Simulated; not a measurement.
# Rh4As12, a composed functional: a self-consistent calculation at fixed positions

Program: an electronic-structure code (development build), plane waves with its own PAW datasets. The cell matches entry 9015095 of the Crystallography Open Database, at 1.026 times its volume per atom.

## Input

Lengths are in Å, energies in eV and positions fractional. Keys for the starting density, mixing and convergence are left out.

```yaml
crystal:
  lattice:
    - [-4.26124957, 4.26124957, 4.26124957]
    - [4.26124957, -4.26124957, 4.26124957]
    - [4.26124957, 4.26124957, -4.26124957]
  atoms:
    - { symbol: Rh, position: [0.5, 0.5, 0.5] }
    - { symbol: Rh, position: [0.0, 0.0, 0.5] }
    - { symbol: Rh, position: [0.5, 0.0, 0.0] }
    - { symbol: Rh, position: [0.0, 0.5, 0.0] }
    - { symbol: As, position: [0.4942, 0.1459, 0.3483] }
    - { symbol: As, position: [0.7976, 0.1459, 0.6517] }
    - { symbol: As, position: [0.5058, 0.8541, 0.6517] }
    - { symbol: As, position: [0.2024, 0.8541, 0.3483] }
    - { symbol: As, position: [0.3483, 0.4942, 0.1459] }
    - { symbol: As, position: [0.6517, 0.7976, 0.1459] }
    - { symbol: As, position: [0.6517, 0.5058, 0.8541] }
    - { symbol: As, position: [0.3483, 0.2024, 0.8541] }
    - { symbol: As, position: [0.1459, 0.3483, 0.4942] }
    - { symbol: As, position: [0.1459, 0.6517, 0.7976] }
    - { symbol: As, position: [0.8541, 0.6517, 0.5058] }
    - { symbol: As, position: [0.8541, 0.3483, 0.2024] }
kpoints:
  mp_grid: { grid: [3, 3, 3], shift: [0.0, 0.0, 0.0] }
magnetization:
  spin_polarized: false
scf:
  occupations: { method: fermi_dirac }
  lower_state_search: "off"
hamiltonian:
  pseudopotentials: { kind: paw }
  xc: { exchange: pbe, correlation: lyp }
basis:
  ecutwfc: 420
```

## Result

- Free energy: -83878.2472 eV per cell, -5242.3904 eV per atom (its zero depends on the PAW datasets)
- Energy extrapolated to zero smearing: -83878.2341 eV per cell
- Valence electrons: 248
- k-points at the start of the run: 4
- Spin: not polarised

Electrons near each atom are the smooth valence density's integral over a sphere (radii in Å: Rh 1.40, As 1.40). The spheres may overlap, only waves up to 11 Å⁻¹ are summed, and the values aren't ionic charges.

| Atom | Electrons |
|---|---|
| Rh 1 | 16.60 |
| Rh 2 | 16.60 |
| Rh 3 | 16.60 |
| Rh 4 | 16.60 |
| As 5 | 14.22 |
| As 6 | 14.22 |
| As 7 | 14.22 |
| As 8 | 14.22 |
| As 9 | 14.22 |
| As 10 | 14.22 |
| As 11 | 14.22 |
| As 12 | 14.22 |
| As 13 | 14.22 |
| As 14 | 14.22 |
| As 15 | 14.22 |
| As 16 | 14.22 |

Long-wave Fourier components of the smooth valence density, as its integral over the cell times exp(-iG·r), in electrons:

| h k l | d, Å | Re | Im |
|---|---|---|---|
| 0 0 1 | 6.026 | -17.2 | 0.00 |
| 0 1 0 | 6.026 | -17.2 | 0.00 |
| 0 1 -1 | 6.026 | -17.2 | 0.00 |
| 1 0 0 | 6.026 | -17.2 | 0.00 |
| 1 0 -1 | 6.026 | -17.2 | 0.00 |
| 1 -1 0 | 6.026 | -17.2 | 0.00 |
| 1 1 -1 | 4.261 | -33.9 | 0.00 |
| 1 -1 1 | 4.261 | -33.9 | 0.00 |
| 1 -1 -1 | 4.261 | -33.9 | 0.00 |
| 0 1 1 | 3.479 | -17.7 | 0.00 |
| 0 1 -2 | 3.479 | -17.7 | 0.00 |
| 1 0 1 | 3.479 | -17.7 | 0.00 |
| 1 0 -2 | 3.479 | -17.7 | 0.00 |
| 1 -2 0 | 3.479 | -17.7 | 0.00 |

This state isn't known to be the ground state.
